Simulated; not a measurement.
# Ba3Zn2As4, a composed functional: a self-consistent calculation at fixed positions

Program: an electronic-structure code (development build), plane waves with its own PAW datasets. The cell is a slab in vacuum. It was generated, and needn't be a real material.

## Input

Lengths are in Å, energies in eV and positions fractional. Keys for the starting density, mixing and convergence are left out.

```yaml
crystal:
  lattice:
    - [4.330644, 0.0, 0.0]
    - [-1.825937, 8.405672, 0.0]
    - [0.0, 0.0, 22.5496374]
  atoms:
    - { symbol: Ba, position: [0.203248, 0.448316, 0.50343394] }
    - { symbol: Ba, position: [0.92054, 0.926296, 0.55917926] }
    - { symbol: Ba, position: [0.020432, 0.018095, 0.39129418] }
    - { symbol: Zn, position: [0.34288, 0.67877, 0.3769462] }
    - { symbol: Zn, position: [0.698561, 0.372133, 0.39955238] }
    - { symbol: As, position: [0.326415, 0.728681, 0.62305381] }
    - { symbol: As, position: [0.854119, 0.681779, 0.43902253] }
    - { symbol: As, position: [0.579691, 0.229705, 0.59445834] }
    - { symbol: As, position: [0.573397, 0.155687, 0.47998435] }
kpoints:
  mp_grid: { grid: [4, 2, 1], shift: [0.0, 0.0, 0.0] }
magnetization:
  spin_polarized: false
scf:
  occupations: { method: cold, width: 0.0309 }
  lower_state_search: "off"
hamiltonian:
  pseudopotentials: { kind: paw }
  xc: { exchange: { rpw86: 0.26, pbe: 0.74 }, correlation: lyp }
efield:
  axis: 3
  dipole_correction: true
basis:
  ecutwfc: 420
```

## Result

- Free energy: -43991.2109 eV per cell, -4887.9123 eV per atom (its zero depends on the PAW datasets)
- Energy extrapolated to zero smearing: -43991.2095 eV per cell
- Valence electrons: 114
- k-points at the start of the run: 6
- Spin: not polarised

Electrons near each atom are the smooth valence density's integral over a sphere (radii in Å: Ba 1.40, Zn 1.40, As 1.40). The spheres may overlap, only waves up to 11 Å⁻¹ are summed, and the values aren't ionic charges.

| Atom | Electrons |
|---|---|
| Ba 1 | 7.41 |
| Ba 2 | 7.41 |
| Ba 3 | 7.41 |
| Zn 4 | 11.07 |
| Zn 5 | 11.10 |
| As 6 | 13.74 |
| As 7 | 14.14 |
| As 8 | 13.76 |
| As 9 | 14.15 |

Long-wave Fourier components of the smooth valence density, as its integral over the cell times exp(-iG·r), in electrons:

| h k l | d, Å | Re | Im |
|---|---|---|---|
| 0 0 1 | 22.550 | -96.1 | -6.37 |
| 0 0 2 | 11.275 | 51.7 | 10.7 |
| 0 1 0 | 8.406 | -3.11 | 3.34 |
| 0 1 1 | 7.876 | 3.69 | 6.87 |
| 0 1 -1 | 7.876 | 0.17 | -5.88 |
| 0 0 3 | 7.516 | -3.08 | -12.3 |
| 0 1 2 | 6.739 | -3.09 | -19.9 |
| 0 1 -2 | 6.739 | 5.07 | 1.71 |
| 0 0 4 | 5.637 | -28.7 | 11.8 |
| 0 1 3 | 5.603 | 2.44 | 28.0 |
| 0 1 -3 | 5.603 | -10.7 | 4.10 |
| 0 1 4 | 4.682 | -1.99 | -25.9 |
| 0 1 -4 | 4.682 | 13.7 | -6.87 |
| 0 0 5 | 4.510 | 34.7 | -10.3 |

This state isn't known to be the ground state.
